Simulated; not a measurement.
# SnP2, HSE06: a self-consistent calculation at fixed positions

Program: an electronic-structure code (development build), plane waves with its own PAW datasets. The cell is a crystal's, with a point defect. It was generated, and needn't be a real material.

## Input

Lengths are in Å, energies in eV and positions fractional. Keys for the starting density, mixing and convergence are left out.

```yaml
crystal:
  lattice:
    - [-1.917456, 1.915967, 2.983752]
    - [3.838343, 0.017463, -0.009015]
    - [1.952383, 5.794014, -2.990938]
  atoms:
    - { symbol: Sn, position: [0.986972, 0.974993, 0.995652] }
    - { symbol: P, position: [0.133139, 0.450742, 0.28865] }
    - { symbol: P, position: [0.668663, 0.405767, 0.79824] }
kpoints:
  mp_grid: { grid: [3, 4, 2], shift: [0, 0, 0] }
magnetization:
  spin_polarized: false
scf:
  occupations: { method: fermi_dirac, width: 0.035 }
hamiltonian:
  pseudopotentials: { kind: paw }
  xc: hse06
basis:
  ecutwfc: 420
```

## Result

The hybrid ran on the mesh above. Its free energy and density were then corrected to a 5×6×3 mesh, by adding the change that a PBE run showed between the two meshes.

- Free energy: -7537.6954 eV per cell, -2512.5651 eV per atom (its zero depends on the PAW datasets)
- Valence electrons: 24
- k-points at the start of the run: 14
- Spin: not polarised

Electrons near each atom are the smooth valence density's integral over a sphere (radii in Å: Sn 1.40, P 1.39). The spheres may overlap, only waves up to 11 Å⁻¹ are summed, and the values aren't ionic charges.

| Atom | Electrons |
|---|---|
| Sn 1 | 12.19 |
| P 2 | 3.92 |
| P 3 | 4.26 |

Long-wave Fourier components of the smooth valence density, as its integral over the cell times exp(-iG·r), in electrons:

| h k l | d, Å | Re | Im |
|---|---|---|---|
| 0 0 1 | 6.480 | 12.3 | 0.29 |
| 1 0 0 | 3.530 | 9.52 | 1.15 |
| 0 1 1 | 3.308 | 9.05 | 1.63 |
| 1 -1 0 | 3.294 | 7.66 | -0.95 |
| 0 0 2 | 3.240 | 5.32 | 2.51 |
| 1 0 1 | 3.234 | 4.85 | -0.42 |
| 1 -1 -1 | 3.234 | 5.05 | -2.57 |
| 0 1 0 | 3.220 | 4.96 | -0.38 |
| 1 0 -1 | 2.981 | 10.1 | 2.93 |
| 0 1 2 | 2.732 | 9.95 | 1.32 |
| 1 -1 1 | 2.708 | 9.83 | -0.64 |
| 1 -1 -2 | 2.611 | 7.32 | -0.66 |
| 0 1 -1 | 2.590 | 6.63 | 0.65 |
| 1 0 2 | 2.511 | 6.29 | 0.84 |

This state isn't known to be the ground state.
